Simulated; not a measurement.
# CsCd4As3, a composed functional: a self-consistent calculation at fixed positions

Program: an electronic-structure code (development build), plane waves with its own PAW datasets. The cell matches entry 4326065 of the Crystallography Open Database, at 0.976 times its volume per atom.

## Input

Lengths are in Å, energies in eV and positions fractional. Keys for the starting density, mixing and convergence are left out.

```yaml
crystal:
  lattice:
    - [4.46233467, 0.0, 0.0]
    - [0.0, 4.46233467, 0.0]
    - [0.0, 0.0, 10.6990896]
  atoms:
    - { symbol: Cs, position: [0.0, 0.0, 0.5] }
    - { symbol: Cd, position: [0.0, 0.5, 0.16323] }
    - { symbol: Cd, position: [0.5, 0.0, 0.16323] }
    - { symbol: Cd, position: [0.0, 0.5, 0.83677] }
    - { symbol: Cd, position: [0.5, 0.0, 0.83677] }
    - { symbol: As, position: [0.5, 0.5, 0.3015] }
    - { symbol: As, position: [0.5, 0.5, 0.6985] }
    - { symbol: As, position: [0.0, 0.0, 0.0] }
kpoints:
  mp_grid: { grid: [4, 4, 2], shift: [0.5, 0.5, 0.0] }
magnetization:
  spin_polarized: false
scf:
  occupations: { method: cold, width: 0.0519 }
  lower_state_search: "off"
hamiltonian:
  pseudopotentials: { kind: paw }
  xc: { exchange: r2scan, correlation: pbe }
basis:
  ecutwfc: 500
```

## Result

- Free energy: -53352.1086 eV per cell, -6669.0136 eV per atom (its zero depends on the PAW datasets)
- Energy extrapolated to zero smearing: -53352.1086 eV per cell
- Valence electrons: 134
- k-points at the start of the run: 6
- Spin: not polarised

Electrons near each atom are the smooth valence density's integral over a sphere (radii in Å: Cs 1.40, Cd 1.40, As 1.40). The spheres may overlap, only waves up to 11 Å⁻¹ are summed, and the values aren't ionic charges.

| Atom | Electrons |
|---|---|
| Cs 1 | 6.70 |
| Cd 2 | 18.74 |
| Cd 3 | 18.74 |
| Cd 4 | 18.74 |
| Cd 5 | 18.74 |
| As 6 | 14.13 |
| As 7 | 14.13 |
| As 8 | 14.18 |

Long-wave Fourier components of the smooth valence density, as its integral over the cell times exp(-iG·r), in electrons:

| h k l | d, Å | Re | Im |
|---|---|---|---|
| 0 0 1 | 10.699 | 37.1 | 0.00 |
| 0 0 2 | 5.349 | -33.8 | 0.00 |
| 0 1 0 | 4.462 | -7.32 | 0.00 |
| 1 0 0 | 4.462 | -7.32 | 0.00 |
| 0 1 1 | 4.119 | 14.9 | 0.00 |
| 0 1 -1 | 4.119 | 14.9 | 0.00 |
| 1 0 1 | 4.119 | 14.9 | 0.00 |
| 1 0 -1 | 4.119 | 14.9 | 0.00 |
| 0 0 3 | 3.566 | -33.7 | 0.00 |
| 0 1 2 | 3.427 | 32.3 | 0.00 |
| 0 1 -2 | 3.427 | 32.3 | 0.00 |
| 1 0 2 | 3.427 | 32.3 | 0.00 |
| 1 0 -2 | 3.427 | 32.3 | 0.00 |
| 1 1 0 | 3.155 | -21.0 | 0.00 |

This state isn't known to be the ground state.
